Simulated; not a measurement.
# LaNi, PBE: a self-consistent calculation at fixed positions

Program: an electronic-structure code (development build), plane waves with its own PAW datasets. The cell is a known structure type with other elements put in, at an estimated volume. It was generated, and needn't be a real material.

## Input

Lengths are in Å, energies in eV and positions fractional. Keys for the starting density, mixing and convergence are left out.

```yaml
crystal:
  lattice:
    - [3.480208, 0.0, 0.0]
    - [0.0, 3.480208, 0.0]
    - [0.0, 0.0, 3.480208]
  atoms:
    - { symbol: La, position: [0.5, 0.5, 0.5] }
    - { symbol: Ni, position: [0.0, 0.0, 0.0] }
kpoints:
  mp_grid: { grid: [5, 5, 5], shift: [0.5, 0.5, 0.5] }
magnetization:
  spin_polarized: false
scf:
  occupations: { method: cold, width: 0.2141 }
  lower_state_search: "off"
hamiltonian:
  pseudopotentials: { kind: paw }
  xc: pbe
basis:
  ecutwfc: 420
```

## Result

- Free energy: -12090.2905 eV per cell, -6045.1452 eV per atom (its zero depends on the PAW datasets)
- Energy extrapolated to zero smearing: -12090.2849 eV per cell
- Valence electrons: 29
- k-points at the start of the run: 10
- Spin: not polarised

Electrons near each atom are the smooth valence density's integral over a sphere (radii in Å: La 1.40, Ni 1.38). The spheres may overlap, only waves up to 11 Å⁻¹ are summed, and the values aren't ionic charges.

| Atom | Electrons |
|---|---|
| La 1 | 8.31 |
| Ni 2 | 17.54 |

Long-wave Fourier components of the smooth valence density, as the integral over the cell of the density times exp(-iG·r), in electrons:

| h k l | d, Å | Re | Im |
|---|---|---|---|
| 0 0 1 | 3.480 | 9.55 | 0.00 |
| 0 1 0 | 3.480 | 9.55 | 0.00 |
| 1 0 0 | 3.480 | 9.55 | 0.00 |
| 0 1 1 | 2.461 | 14.8 | 0.00 |
| 0 1 -1 | 2.461 | 14.8 | 0.00 |
| 1 0 1 | 2.461 | 14.8 | 0.00 |
| 1 0 -1 | 2.461 | 14.8 | 0.00 |
| 1 1 0 | 2.461 | 14.8 | 0.00 |
| 1 -1 0 | 2.461 | 14.8 | 0.00 |
| 1 1 1 | 2.009 | 8.95 | 0.00 |
| 1 1 -1 | 2.009 | 8.95 | 0.00 |
| 1 -1 1 | 2.009 | 8.95 | 0.00 |
| 1 -1 -1 | 2.009 | 8.95 | 0.00 |
| 0 0 2 | 1.740 | 9.87 | 0.00 |

This state isn't known to be the ground state. Spin polarisation was switched off, and a magnetic state may lie much lower.
